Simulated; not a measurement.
# Cu4F4, PBEsol with spin-orbit coupling: a self-consistent calculation at fixed positions

Program: an electronic-structure code (development build), plane waves with its own PAW datasets. The cell is a known structure type with other elements put in, at an estimated volume. It was generated, and needn't be a real material.

## Input

Lengths are in Å, energies in eV and positions fractional. Keys for the starting density, mixing and convergence are left out.

```yaml
crystal:
  lattice:
    - [3.37823687, 0.0, 0.0]
    - [-1.68911843, 2.92564067, 0.0]
    - [0.0, 0.0, 8.199681]
  atoms:
    - { symbol: Cu, position: [0.0, 0.0, 0.0], spin: 1, spin_axis: [0.0, 0.0, 1.0] }
    - { symbol: Cu, position: [0.0, 0.0, 0.5], spin: 1, spin_axis: [0.0, 0.0, 1.0] }
    - { symbol: Cu, position: [0.3333, 0.6667, 0.25], spin: 1, spin_axis: [0.0, 0.0, 1.0] }
    - { symbol: Cu, position: [0.6666, 0.3333, 0.75], spin: 1, spin_axis: [0.0, 0.0, 1.0] }
    - { symbol: F, position: [0.3333, 0.6667, 0.8503] }
    - { symbol: F, position: [0.6666, 0.3333, 0.3503] }
    - { symbol: F, position: [0.3333, 0.6667, 0.6497] }
    - { symbol: F, position: [0.6667, 0.3334, 0.1497] }
kpoints:
  mp_grid: { grid: [6, 6, 3], shift: [0.0, 0.0, 0.5] }
magnetization:
  noncollinear: true
  spin_orbit: true
scf:
  occupations: { method: fermi_dirac }
hamiltonian:
  pseudopotentials: { kind: paw_fr }
  xc: pbesol
total_charge: -1
basis:
  ecutwfc: 420
```

## Result

- Free energy: -29534.0345 eV per cell, -3691.7543 eV per atom (its zero depends on the PAW datasets)
- Energy extrapolated to zero smearing: -29534.0210 eV per cell
- Valence electrons: 105
- k-points at the start of the run: 108
- Spin: spinor wavefunctions, with every site's spin moment under 0.01 μB

Electrons near each atom are the smooth valence density's integral over a sphere (radii in Å: Cu 1.40, F 0.96). The spheres may overlap, only waves up to 11 Å⁻¹ are summed, and the values aren't ionic charges.

| Atom | Electrons |
|---|---|
| Cu 1 | 18.39 |
| Cu 2 | 18.39 |
| Cu 3 | 18.78 |
| Cu 4 | 18.78 |
| F 5 | 6.82 |
| F 6 | 6.81 |
| F 7 | 6.81 |
| F 8 | 6.82 |

Long-wave Fourier components of the smooth valence density, as its integral over the cell times exp(-iG·r), in electrons:

| h k l | d, Å | Re | Im |
|---|---|---|---|
| 0 0 2 | 4.100 | -7.32 | 0.00 |
| 0 1 0 | 2.926 | 3.80 | 0.00 |
| 1 0 0 | 2.926 | 3.79 | -0.01 |
| 1 -1 0 | 2.926 | 3.79 | -0.01 |
| 0 1 1 | 2.756 | 9.92 | 0.00 |
| 0 1 -1 | 2.756 | -9.92 | 0.00 |
| 1 0 1 | 2.756 | -9.91 | 0.00 |
| 1 0 -1 | 2.756 | 9.91 | 0.01 |
| 1 -1 1 | 2.756 | 9.91 | 0.00 |
| 1 -1 -1 | 2.756 | -9.91 | 0.00 |
| 0 1 2 | 2.381 | 41.6 | 0.00 |
| 0 1 -2 | 2.381 | 41.6 | 0.00 |
| 1 0 2 | 2.381 | 41.6 | 0.00 |
| 1 0 -2 | 2.381 | 41.6 | 0.01 |

This state isn't known to be the ground state.
